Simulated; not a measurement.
# Ba2O6C2H4, r2SCAN: a self-consistent calculation at fixed positions

Program: an electronic-structure code (development build), plane waves with its own PAW datasets. The cell is a known structure type with other elements put in, then strained and with its atoms displaced. It was generated, and needn't be a real material.

## Input

Lengths are in Å, energies in eV and positions fractional. Keys for the starting density, mixing and convergence are left out.

```yaml
crystal:
  lattice:
    - [3.648037, -0.012133, 0.021176]
    - [-0.02212, 6.556834, -0.057026]
    - [-1.614064, -0.062586, 7.825197]
  atoms:
    - { symbol: Ba, position: [0.509421, 0.500842, 0.500601] }
    - { symbol: Ba, position: [0.507971, 0.003039, 0.498039] }
    - { symbol: O, position: [0.115082, 0.75739, 0.436851] }
    - { symbol: O, position: [0.882005, 0.252653, 0.557617] }
    - { symbol: O, position: [0.438918, 0.442075, 0.231017] }
    - { symbol: O, position: [0.576722, 0.941464, 0.769154] }
    - { symbol: O, position: [0.567548, 0.567496, 0.767566] }
    - { symbol: O, position: [0.414616, 0.055061, 0.223113] }
    - { symbol: C, position: [0.401813, 0.25116, 0.14485] }
    - { symbol: C, position: [0.572608, 0.752654, 0.850501] }
    - { symbol: H, position: [0.393307, 0.251022, 0.998542] }
    - { symbol: H, position: [0.596896, 0.746869, 6.6e-05] }
    - { symbol: H, position: [0.044503, 0.746989, 0.312178] }
    - { symbol: H, position: [0.959858, 0.248977, 0.681052] }
kpoints:
  mp_grid: { grid: [5, 3, 3], shift: [0.0, 0.0, 0.5] }
magnetization:
  spin_polarized: false
scf:
  occupations: { method: fermi_dirac }
  lower_state_search: "off"
hamiltonian:
  pseudopotentials: { kind: paw }
  xc: r2scan
total_charge: -2
basis:
  ecutwfc: 500
```

## Result

- Free energy: -15888.2057 eV per cell, -1134.8718 eV per atom (its zero depends on the PAW datasets)
- Energy extrapolated to zero smearing: -15888.1542 eV per cell
- Valence electrons: 70
- k-points at the start of the run: 23
- Spin: not polarised

Electrons near each atom are the smooth valence density's integral over a sphere (radii in Å: Ba 1.40, O 0.95, C 1.06, H 0.66). The spheres may overlap, only waves up to 11 Å⁻¹ are summed, and the values aren't ionic charges.

| Atom | Electrons |
|---|---|
| Ba 1 | 8.12 |
| Ba 2 | 8.13 |
| O 3 | 6.05 |
| O 4 | 6.09 |
| O 5 | 5.89 |
| O 6 | 5.89 |
| O 7 | 5.95 |
| O 8 | 5.85 |
| C 9 | 4.50 |
| C 10 | 4.67 |
| H 11 | 0.80 |
| H 12 | 0.78 |
| H 13 | 1.03 |
| H 14 | 1.05 |

Long-wave Fourier components of the smooth valence density, as its integral over the cell times exp(-iG·r), in electrons:

| h k l | d, Å | Re | Im |
|---|---|---|---|
| 0 0 1 | 7.834 | -18.8 | -0.18 |
| 0 1 0 | 6.556 | 0.36 | 0.33 |
| 0 1 -1 | 5.071 | 7.88 | 0.09 |
| 0 1 1 | 4.985 | -7.45 | -0.02 |
| 0 0 2 | 3.917 | -2.34 | -0.30 |
| 1 0 0 | 3.577 | -24.0 | 0.12 |
| 1 0 -1 | 3.526 | 9.24 | -0.61 |
| 0 1 -2 | 3.388 | 14.4 | -0.96 |
| 0 1 2 | 3.337 | -14.0 | -0.81 |
| 0 2 0 | 3.278 | 5.64 | 0.23 |
| 1 -1 0 | 3.153 | -0.18 | -0.09 |
| 1 1 0 | 3.127 | 0.96 | -0.98 |
| 1 -1 -1 | 3.108 | 21.5 | 0.51 |
| 1 1 -1 | 3.103 | -20.2 | 0.30 |

This state isn't known to be the ground state.
